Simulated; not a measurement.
# GeBaAu2Se4, a composed functional: a self-consistent calculation at fixed positions

Program: an electronic-structure code (development build), plane waves with its own PAW datasets. The cell is a known structure type with other elements put in, then strained and with its atoms displaced. It was generated, and needn't be a real material.

## Input

Lengths are in Å, energies in eV and positions fractional. Keys for the starting density, mixing and convergence are left out.

```yaml
crystal:
  lattice:
    - [-3.595959, 3.672447, 4.110489]
    - [3.524793, -3.622121, 4.005338]
    - [3.5855, 3.611957, -4.0662]
  atoms:
    - { symbol: Ge, position: [0.499827, 0.505318, 0.045771] }
    - { symbol: Ba, position: [0.022035, 0.998291, 0.00141] }
    - { symbol: Au, position: [0.689652, 0.198313, 0.431655] }
    - { symbol: Au, position: [0.271908, 0.803945, 0.536462] }
    - { symbol: Se, position: [0.893225, 0.886537, 0.426194] }
    - { symbol: Se, position: [0.442305, 0.432058, 0.648286] }
    - { symbol: Se, position: [0.140984, 0.551252, 0.010933] }
    - { symbol: Se, position: [0.557765, 0.097161, 0.969842] }
kpoints:
  mp_grid: { grid: [2, 2, 2], shift: [0, 0, 0] }
magnetization:
  spin_polarized: false
scf:
  occupations: { method: fermi_dirac, width: 0.0563 }
hamiltonian:
  pseudopotentials: { kind: paw }
  xc:
    exchange: pbe
    correlation: pbe
    exx: { coeff: 0.157, omega: 0.257 }
basis:
  ecutwfc: 420
```

## Result

The hybrid ran on the mesh above. Its free energy and density were then corrected to a 4×4×4 mesh, by adding the change that a PBE run showed between the two meshes.

- Free energy: -58433.9945 eV per cell, -7304.2493 eV per atom (its zero depends on the PAW datasets)
- Valence electrons: 126
- k-points at the start of the run: 8
- Spin: not polarised

Electrons near each atom are the smooth valence density's integral over a sphere (radii in Å: Ge 1.40, Ba 1.40, Au 1.40, Se 1.40). The spheres may overlap, only waves up to 11 Å⁻¹ are summed, and the values aren't ionic charges.

| Atom | Electrons |
|---|---|
| Ge 1 | 12.99 |
| Ba 2 | 7.33 |
| Au 3 | 17.77 |
| Au 4 | 17.94 |
| Se 5 | 15.09 |
| Se 6 | 15.05 |
| Se 7 | 15.02 |
| Se 8 | 15.27 |

Long-wave Fourier components of the smooth valence density, as its integral over the cell times exp(-iG·r), in electrons:

| h k l | d, Å | Re | Im |
|---|---|---|---|
| 1 0 0 | 5.454 | -20.0 | -4.08 |
| 1 0 -1 | 5.394 | -19.4 | 3.38 |
| 0 1 -1 | 5.388 | -19.5 | 0.88 |
| 0 1 0 | 5.302 | 1.17 | 0.15 |
| 1 -1 0 | 5.095 | -10.7 | -2.04 |
| 0 0 1 | 5.081 | -5.38 | 0.14 |
| 1 1 -1 | 4.057 | -28.1 | 2.23 |
| 1 -1 1 | 3.642 | 1.74 | 9.89 |
| 1 -1 -1 | 3.555 | -2.00 | 4.99 |
| 2 0 -1 | 3.207 | 36.4 | -35.0 |
| 1 1 -2 | 3.176 | 28.8 | 33.6 |
| 1 1 0 | 3.164 | 33.5 | 40.3 |
| 0 2 -1 | 3.142 | 43.3 | -37.6 |
| 2 -1 0 | 3.033 | 5.88 | 12.8 |

This state isn't known to be the ground state.
